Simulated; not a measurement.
# Na8C4, r2SCAN: a self-consistent calculation at fixed positions

Program: an electronic-structure code (development build), plane waves with its own PAW datasets. The cell is a known structure type with other elements put in, at an estimated volume. It was generated, and needn't be a real material.

## Input

Lengths are in Å, energies in eV and positions fractional. Keys for the starting density, mixing and convergence are left out.

```yaml
crystal:
  lattice:
    - [3.175732, 5.500528, 0.0]
    - [-3.175732, 5.500528, 0.0]
    - [0.0, 0.0, 10.421827]
  atoms:
    - { symbol: Na, position: [0.17, 0.17, 0.25] }
    - { symbol: Na, position: [0.83, 0.34, 0.75] }
    - { symbol: Na, position: [0.66, 0.17, 0.25] }
    - { symbol: Na, position: [0.83, 0.83, 0.75] }
    - { symbol: Na, position: [0.17, 0.66, 0.25] }
    - { symbol: Na, position: [0.34, 0.83, 0.75] }
    - { symbol: C, position: [0.3333, 0.3334, 0.07] }
    - { symbol: C, position: [0.6666, 0.6667, 0.57] }
    - { symbol: C, position: [0.3333, 0.3334, 0.43] }
    - { symbol: C, position: [0.6667, 0.6667, 0.93] }
    - { symbol: Na, position: [0.0, 0.0, 0.0] }
    - { symbol: Na, position: [0.0, 0.0, 0.5] }
kpoints:
  mp_grid: { grid: [3, 3, 2], shift: [0.0, 0.0, 0.0] }
magnetization:
  spin_polarized: false
scf:
  occupations: { method: fermi_dirac }
  lower_state_search: "off"
hamiltonian:
  pseudopotentials: { kind: paw }
  xc: r2scan
basis:
  ecutwfc: 500
```

## Result

- Free energy: -12890.1867 eV per cell, -1074.1822 eV per atom (its zero depends on the PAW datasets)
- Energy extrapolated to zero smearing: -12890.0176 eV per cell
- Valence electrons: 88
- k-points at the start of the run: 8
- Spin: not polarised

Electrons near each atom are the smooth valence density's integral over a sphere (radii in Å: Na 1.40, C 1.06). The spheres may overlap, only waves up to 11 Å⁻¹ are summed, and the values aren't ionic charges.

| Atom | Electrons |
|---|---|
| Na 1 | 8.30 |
| Na 2 | 8.30 |
| Na 3 | 8.30 |
| Na 4 | 8.30 |
| Na 5 | 8.30 |
| Na 6 | 8.30 |
| C 7 | 3.04 |
| C 8 | 3.04 |
| C 9 | 3.04 |
| C 10 | 3.04 |
| Na 11 | 8.17 |
| Na 12 | 8.17 |

Long-wave Fourier components of the smooth valence density, as its integral over the cell times exp(-iG·r), in electrons:

| h k l | d, Å | Re | Im |
|---|---|---|---|
| 0 1 0 | 5.500 | 15.3 | 0.00 |
| 1 0 0 | 5.500 | 15.3 | 0.00 |
| 1 1 0 | 5.500 | 15.3 | 0.00 |
| 0 0 2 | 5.211 | -22.2 | 0.00 |
| 0 1 1 | 4.865 | -19.0 | 0.00 |
| 0 1 -1 | 4.865 | 19.0 | 0.00 |
| 1 0 1 | 4.865 | -19.0 | 0.00 |
| 1 0 -1 | 4.865 | 19.0 | 0.00 |
| 1 1 1 | 4.865 | 19.0 | 0.00 |
| 1 1 -1 | 4.865 | -19.0 | 0.00 |
| 0 1 2 | 3.783 | 4.52 | 0.00 |
| 0 1 -2 | 3.783 | 4.52 | 0.00 |
| 1 1 2 | 3.783 | 4.52 | 0.00 |
| 1 1 -2 | 3.783 | 4.53 | 0.00 |

This state isn't known to be the ground state.
